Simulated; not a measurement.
# Li4B2O6, PBE: a self-consistent calculation at fixed positions

Program: an electronic-structure code (development build), plane waves with its own PAW datasets. The cell is a known structure type with other elements put in, then strained and with its atoms displaced. It was generated, and needn't be a real material.

## Input

Lengths are in Å, energies in eV and positions fractional. Keys for the starting density, mixing and convergence are left out.

```yaml
crystal:
  lattice:
    - [0.018102, 5.144663, 0.013096]
    - [4.44491, -2.556597, -0.104879]
    - [0.097327, -0.011266, -4.409762]
  atoms:
    - { symbol: Li, position: [0.48243, 0.336053, 0.981973] }
    - { symbol: Li, position: [0.489291, 0.646647, 0.486208] }
    - { symbol: Li, position: [0.162435, 0.653281, 0.986504] }
    - { symbol: Li, position: [0.813607, 0.338505, 0.511366] }
    - { symbol: B, position: [0.170377, 0.026536, 0.501385] }
    - { symbol: B, position: [0.782737, 0.015192, 0.992528] }
    - { symbol: O, position: [0.473053, 0.322045, 0.597457] }
    - { symbol: O, position: [0.50674, 0.690662, 0.07504] }
    - { symbol: O, position: [0.164469, 0.728674, 0.629108] }
    - { symbol: O, position: [0.79602, 0.276542, 0.078877] }
    - { symbol: O, position: [0.132521, 0.996294, 0.154144] }
    - { symbol: O, position: [0.898957, 0.978138, 0.689078] }
kpoints:
  mp_grid: { grid: [4, 4, 4], shift: [0.5, 0.0, 0.5] }
magnetization:
  spin_polarized: false
scf:
  occupations: { method: fermi_dirac }
  lower_state_search: "off"
hamiltonian:
  pseudopotentials: { kind: paw }
  xc: pbe
basis:
  ecutwfc: 420
```

## Result

- Free energy: -4540.6815 eV per cell, -378.3901 eV per atom (its zero depends on the PAW datasets)
- Energy extrapolated to zero smearing: -4540.5259 eV per cell
- Valence electrons: 54
- k-points at the start of the run: 32
- Spin: not polarised

Electrons near each atom are the smooth valence density's integral over a sphere (radii in Å: Li 1.40, B 1.15, O 0.95). The spheres may overlap, only waves up to 11 Å⁻¹ are summed, and the values aren't ionic charges.

| Atom | Electrons |
|---|---|
| Li 1 | 4.91 |
| Li 2 | 4.42 |
| Li 3 | 5.19 |
| Li 4 | 3.89 |
| B 5 | 3.95 |
| B 6 | 4.17 |
| O 7 | 5.75 |
| O 8 | 5.70 |
| O 9 | 5.66 |
| O 10 | 5.84 |
| O 11 | 5.66 |
| O 12 | 5.81 |

Long-wave Fourier components of the smooth valence density, as its integral over the cell times exp(-iG·r), in electrons:

| h k l | d, Å | Re | Im |
|---|---|---|---|
| 1 0 0 | 4.468 | 0.18 | -1.01 |
| 0 1 0 | 4.451 | 3.20 | 0.33 |
| 1 -1 0 | 4.440 | 2.64 | -2.20 |
| 0 0 1 | 4.407 | 2.50 | 3.00 |
| 0 1 1 | 3.203 | -0.41 | -0.17 |
| 1 -1 -1 | 3.170 | -3.19 | 4.46 |
| 1 0 1 | 3.165 | -0.32 | 4.82 |
| 1 0 -1 | 3.110 | -0.71 | 1.67 |
| 1 -1 1 | 3.087 | -0.99 | 6.00 |
| 0 1 -1 | 3.064 | 2.18 | 0.23 |
| 1 1 0 | 2.578 | 19.0 | 1.16 |
| 2 -1 0 | 2.572 | -12.8 | -3.32 |
| 1 -2 0 | 2.562 | 14.2 | -0.81 |
| 1 1 1 | 2.261 | -9.66 | -3.34 |

This state isn't known to be the ground state.
